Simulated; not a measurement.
# O3LaV, r2SCAN +U: a self-consistent calculation at fixed positions

Program: an electronic-structure code (development build), plane waves with its own PAW datasets. The cell is strained, with displaced atoms. It was generated, and needn't be a real material.

## Input

Lengths are in Å, energies in eV and positions fractional. Keys for the starting density, mixing and convergence are left out.

```yaml
crystal:
  lattice:
    - [3.937278, 0.04488, -0.175727]
    - [0.04488, 3.936176, -0.040191]
    - [-0.175727, -0.040191, 4.019789]
  atoms:
    - { symbol: O, position: [0.549482, 0.425235, 0.947219] }
    - { symbol: O, position: [0.03196, 0.517615, 0.481772] }
    - { symbol: O, position: [0.471631, 0.966902, 0.511842] }
    - { symbol: La, position: [0.068865, 0.009842, 0.012345] }
    - { symbol: V, position: [0.478378, 0.545945, 0.516967] }
kpoints:
  mp_grid: { grid: [5, 5, 5], shift: [0.5, 0.5, 0.0] }
magnetization:
  spin_polarized: true
scf:
  occupations: { method: fermi_dirac }
hamiltonian:
  pseudopotentials: { kind: paw }
  xc: r2scan
  hubbard:
    projectors: all-electron-ortho-atomic
    sites: [{ species: V, l: d, u: 7.23, j: 0.81 }]
basis:
  ecutwfc: 500
```

## Result

- Free energy: -10889.8543 eV per cell, -2177.9709 eV per atom (its zero depends on the PAW datasets)
- Energy extrapolated to zero smearing: -10889.8543 eV per cell
- Valence electrons: 42
- k-points at the start of the run: 63
- Spin: collinear
- Total spin moment of the cell: about 2.0 μB

Electrons near each atom are the smooth valence density's integral over a sphere (radii in Å: O 0.95, La 1.40, V 1.40). The spheres may overlap, only waves up to 11 Å⁻¹ are summed, and the values aren't ionic charges. The spin moments are the program's own, from other spheres that don't overlap.

| Atom | Electrons | Spin moment, μB |
|---|---|---|
| O 1 | 5.80 | 0.02 |
| O 2 | 5.83 | 0.02 |
| O 3 | 5.93 | 0.01 |
| La 4 | 8.11 | 0.02 |
| V 5 | 14.09 | 1.26 |

Eigenvalues of the Hubbard occupation matrices (spin up; spin down):

- V 5 3d: 0.12 0.21 0.25 0.98 0.99; 0.07 0.09 0.11 0.20 0.24

Long-wave Fourier components of the smooth valence density, as the integral over the cell of the density times exp(-iG·r), in electrons:

| h k l | d, Å | Re | Im |
|---|---|---|---|
| 0 0 1 | 4.007 | -9.32 | 2.08 |
| 0 1 0 | 3.935 | -8.26 | 1.67 |
| 1 0 0 | 3.925 | -9.29 | -4.11 |
| 1 0 -1 | 2.936 | 7.99 | 5.90 |
| 0 1 -1 | 2.834 | 7.06 | -4.25 |
| 1 1 0 | 2.809 | 6.98 | -2.53 |
| 0 1 1 | 2.782 | 7.72 | -7.24 |
| 1 -1 0 | 2.749 | 4.71 | -0.57 |
| 1 0 1 | 2.689 | 6.17 | -0.65 |
| 1 1 -1 | 2.388 | 6.05 | -1.25 |
| 1 -1 -1 | 2.320 | 5.37 | -8.05 |
| 1 1 1 | 2.222 | 5.39 | 2.66 |
| 1 -1 1 | 2.218 | 5.90 | -4.75 |
| 0 0 2 | 2.004 | 15.5 | 0.73 |

This state isn't known to be the ground state.
